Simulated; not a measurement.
# Ba4Te4, r2SCAN: a self-consistent calculation at fixed positions

Program: an electronic-structure code (development build), plane waves with its own PAW datasets. The cell is a known structure type with other elements put in, at an estimated volume. It was generated, and needn't be a real material.

## Input

Lengths are in Å, energies in eV and positions fractional. Keys for the starting density, mixing and convergence are left out.

```yaml
crystal:
  lattice:
    - [7.348312, 0.0, 0.0]
    - [0.0, 6.832641, 0.0]
    - [0.0, 0.0, 4.348044]
  atoms:
    - { symbol: Ba, position: [0.189, 0.002, 0.25] }
    - { symbol: Ba, position: [0.811, 0.998, 0.75] }
    - { symbol: Ba, position: [0.689, 0.498, 0.75] }
    - { symbol: Ba, position: [0.311, 0.502, 0.25] }
    - { symbol: Te, position: [0.572, 0.231, 0.25] }
    - { symbol: Te, position: [0.428, 0.769, 0.75] }
    - { symbol: Te, position: [0.072, 0.269, 0.75] }
    - { symbol: Te, position: [0.928, 0.731, 0.25] }
kpoints:
  mp_grid: { grid: [3, 3, 4], shift: [0.5, 0.5, 0.0] }
magnetization:
  spin_polarized: false
scf:
  occupations: { method: cold, width: 0.0506 }
  lower_state_search: "off"
hamiltonian:
  pseudopotentials: { kind: paw }
  xc: r2scan
basis:
  ecutwfc: 500
```

## Result

- Free energy: -51838.1494 eV per cell, -6479.7687 eV per atom (its zero depends on the PAW datasets)
- Energy extrapolated to zero smearing: -51838.1494 eV per cell
- Valence electrons: 104
- k-points at the start of the run: 12
- Spin: not polarised

Electrons near each atom are the smooth valence density's integral over a sphere (radii in Å: Ba 1.40, Te 1.40). The spheres may overlap, only waves up to 11 Å⁻¹ are summed, and the values aren't ionic charges.

| Atom | Electrons |
|---|---|
| Ba 1 | 7.71 |
| Ba 2 | 7.71 |
| Ba 3 | 7.71 |
| Ba 4 | 7.71 |
| Te 5 | 14.60 |
| Te 6 | 14.60 |
| Te 7 | 14.60 |
| Te 8 | 14.60 |

Long-wave Fourier components of the smooth valence density, as its integral over the cell times exp(-iG·r), in electrons:

| h k l | d, Å | Re | Im |
|---|---|---|---|
| 1 1 0 | 5.004 | 4.11 | 0.00 |
| 1 -1 0 | 5.004 | 4.11 | 0.00 |
| 1 0 1 | 3.742 | 1.80 | 0.00 |
| 1 0 -1 | 3.742 | -1.80 | 0.00 |
| 2 0 0 | 3.674 | 13.9 | 0.00 |
| 0 2 0 | 3.416 | -24.0 | 0.00 |
| 1 1 1 | 3.282 | 36.6 | 0.00 |
| 1 1 -1 | 3.282 | -36.6 | 0.00 |
| 1 -1 1 | 3.282 | -36.6 | 0.00 |
| 1 -1 -1 | 3.282 | 36.6 | 0.00 |
| 2 1 0 | 3.236 | -31.7 | 0.00 |
| 2 -1 0 | 3.236 | 31.7 | 0.00 |
| 1 2 0 | 3.098 | 3.58 | 0.00 |
| 1 -2 0 | 3.098 | -3.58 | 0.00 |

This state isn't known to be the ground state.
